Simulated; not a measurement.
# Lu2Sn2Ag2, RPBE with spin-orbit coupling: a self-consistent calculation at fixed positions

Program: an electronic-structure code (development build), plane waves with its own PAW datasets. The cell is a crystal's, with a point defect. It was generated, and needn't be a real material.

## Input

Lengths are in Å, energies in eV and positions fractional. Keys for the starting density, mixing and convergence are left out.

```yaml
crystal:
  lattice:
    - [4.798289, 0.062788, 0.108862]
    - [-2.344768, 4.014387, -0.022793]
    - [0.169857, 0.057002, 7.328875]
  atoms:
    - { symbol: Lu, position: [0.331613, 0.684049, 0.29541] }
    - { symbol: Sn, position: [0.670673, 0.350949, 0.793844] }
    - { symbol: Sn, position: [0.956477, 0.951425, 0.991825] }
    - { symbol: Lu, position: [0.003039, 0.015377, 0.50357] }
    - { symbol: Ag, position: [0.29906, 0.64069, 0.701542] }
    - { symbol: Ag, position: [0.678802, 0.355738, 0.179952] }
kpoints:
  mp_grid: { grid: [4, 5, 3], shift: [0.0, 0.0, 0.5] }
magnetization:
  noncollinear: true
  spin_orbit: true
scf:
  occupations: { method: fermi_dirac }
hamiltonian:
  pseudopotentials: { kind: paw_fr }
  xc: rpbe
basis:
  ecutwfc: 420
```

## Result

- Free energy: -56794.7329 eV per cell, -9465.7888 eV per atom (its zero depends on the PAW datasets)
- Energy extrapolated to zero smearing: -56794.6699 eV per cell
- Valence electrons: 116
- k-points at the start of the run: 31
- Spin: spinor wavefunctions, with every site's spin moment under 0.01 μB

Electrons near each atom are the smooth valence density's integral over a sphere (radii in Å: Lu 1.40, Sn 1.40, Ag 1.40). The spheres may overlap, only waves up to 11 Å⁻¹ are summed, and the values aren't ionic charges.

| Atom | Electrons |
|---|---|
| Lu 1 | 22.94 |
| Sn 2 | 12.31 |
| Sn 3 | 12.24 |
| Lu 4 | 22.83 |
| Ag 5 | 18.20 |
| Ag 6 | 18.21 |

Long-wave Fourier components of the smooth valence density, as the integral over the cell of the density times exp(-iG·r), in electrons:

| h k l | d, Å | Re | Im |
|---|---|---|---|
| 0 0 1 | 7.322 | -11.5 | -8.06 |
| 1 0 0 | 4.171 | 3.96 | -6.80 |
| 1 -1 0 | 4.077 | -1.17 | 6.99 |
| 0 1 0 | 4.044 | -3.40 | 10.8 |
| 1 0 1 | 3.700 | -9.11 | 26.5 |
| 0 0 2 | 3.661 | -16.5 | -3.83 |
| 1 -1 1 | 3.611 | -7.84 | -11.0 |
| 0 1 1 | 3.562 | -6.94 | -8.11 |
| 1 0 -1 | 3.553 | -10.3 | 12.2 |
| 0 1 -1 | 3.518 | -13.2 | -12.3 |
| 1 -1 -1 | 3.516 | -7.27 | -23.2 |
| 1 0 2 | 2.818 | 45.8 | 10.4 |
| 1 -1 2 | 2.768 | 37.5 | -4.72 |
| 0 1 2 | 2.734 | 36.1 | -4.26 |

This state isn't known to be the ground state.
